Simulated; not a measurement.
# In8Eu4, PBE: a self-consistent calculation at fixed positions

Program: an electronic-structure code (development build), plane waves with its own PAW datasets. The cell matches entry 1524594 of the Crystallography Open Database, at 1.003 times its volume per atom.

## Input

Lengths are in Å, energies in eV and positions fractional. Keys for the starting density, mixing and convergence are left out.

```yaml
crystal:
  lattice:
    - [4.98068616, 0.0, 0.0]
    - [-2.49034308, 4.31340437, 0.0]
    - [0.0, 0.0, 15.7559877]
  atoms:
    - { symbol: In, position: [0.3333, 0.6667, 0.227] }
    - { symbol: In, position: [0.3333, 0.6667, 0.727] }
    - { symbol: In, position: [0.6666, 0.3333, 0.477] }
    - { symbol: In, position: [0.6666, 0.3333, 0.977] }
    - { symbol: In, position: [0.3333, 0.6667, 0.023] }
    - { symbol: In, position: [0.3333, 0.6667, 0.523] }
    - { symbol: In, position: [0.6667, 0.3334, 0.273] }
    - { symbol: In, position: [0.6667, 0.3334, 0.773] }
    - { symbol: Eu, position: [0.0, 0.0, 0.125] }
    - { symbol: Eu, position: [0.0, 0.0, 0.625] }
    - { symbol: Eu, position: [0.0, 0.0, 0.375] }
    - { symbol: Eu, position: [0.0, 0.0, 0.875] }
kpoints:
  mp_grid: { grid: [4, 4, 2], shift: [0.0, 0.0, 0.0] }
magnetization:
  spin_polarized: true
scf:
  occupations: { method: fermi_dirac, width: 0.07 }
hamiltonian:
  pseudopotentials: { kind: paw }
  xc: pbe
basis:
  ecutwfc: 420
```

## Result

- Free energy: -79854.6733 eV per cell, -6654.5561 eV per atom (its zero depends on the PAW datasets)
- Energy extrapolated to zero smearing: -79854.6252 eV per cell
- Valence electrons: 172
- k-points at the start of the run: 14
- Spin: collinear
- Total spin moment of the cell: about 27.9 μB

Electrons near each atom are the smooth valence density's integral over a sphere (radii in Å: In 1.40, Eu 1.40). The spheres may overlap, only waves up to 11 Å⁻¹ are summed, and the values aren't ionic charges. The spin moments are the program's own, from other spheres that don't overlap.

| Atom | Electrons | Spin moment, μB |
|---|---|---|
| In 1 | 11.52 | -0.02 |
| In 2 | 11.52 | -0.02 |
| In 3 | 11.52 | -0.02 |
| In 4 | 11.52 | -0.02 |
| In 5 | 11.52 | -0.02 |
| In 6 | 11.52 | -0.02 |
| In 7 | 11.52 | -0.02 |
| In 8 | 11.52 | -0.02 |
| Eu 9 | 14.81 | 6.82 |
| Eu 10 | 14.81 | 6.82 |
| Eu 11 | 14.81 | 6.82 |
| Eu 12 | 14.81 | 6.82 |

Long-wave Fourier components of the smooth valence density, as its integral over the cell times exp(-iG·r), in electrons:

| h k l | d, Å | Re | Im |
|---|---|---|---|
| 0 1 0 | 4.313 | 10.8 | 0.01 |
| 1 0 0 | 4.313 | 10.8 | -0.01 |
| 1 -1 0 | 4.313 | 10.8 | -0.01 |
| 0 0 4 | 3.939 | 14.7 | 0.00 |
| 0 1 2 | 3.783 | 17.9 | -0.01 |
| 0 1 -2 | 3.783 | -17.9 | 0.00 |
| 1 0 2 | 3.783 | -17.9 | -0.01 |
| 1 0 -2 | 3.783 | 17.9 | 0.00 |
| 1 -1 2 | 3.783 | 17.9 | 0.01 |
| 1 -1 -2 | 3.783 | -17.9 | -0.01 |
| 0 1 4 | 2.909 | -62.3 | 0.01 |
| 0 1 -4 | 2.909 | -62.3 | 0.00 |
| 1 0 4 | 2.909 | -62.3 | -0.01 |
| 1 0 -4 | 2.909 | -62.3 | 0.00 |

This state isn't known to be the ground state.
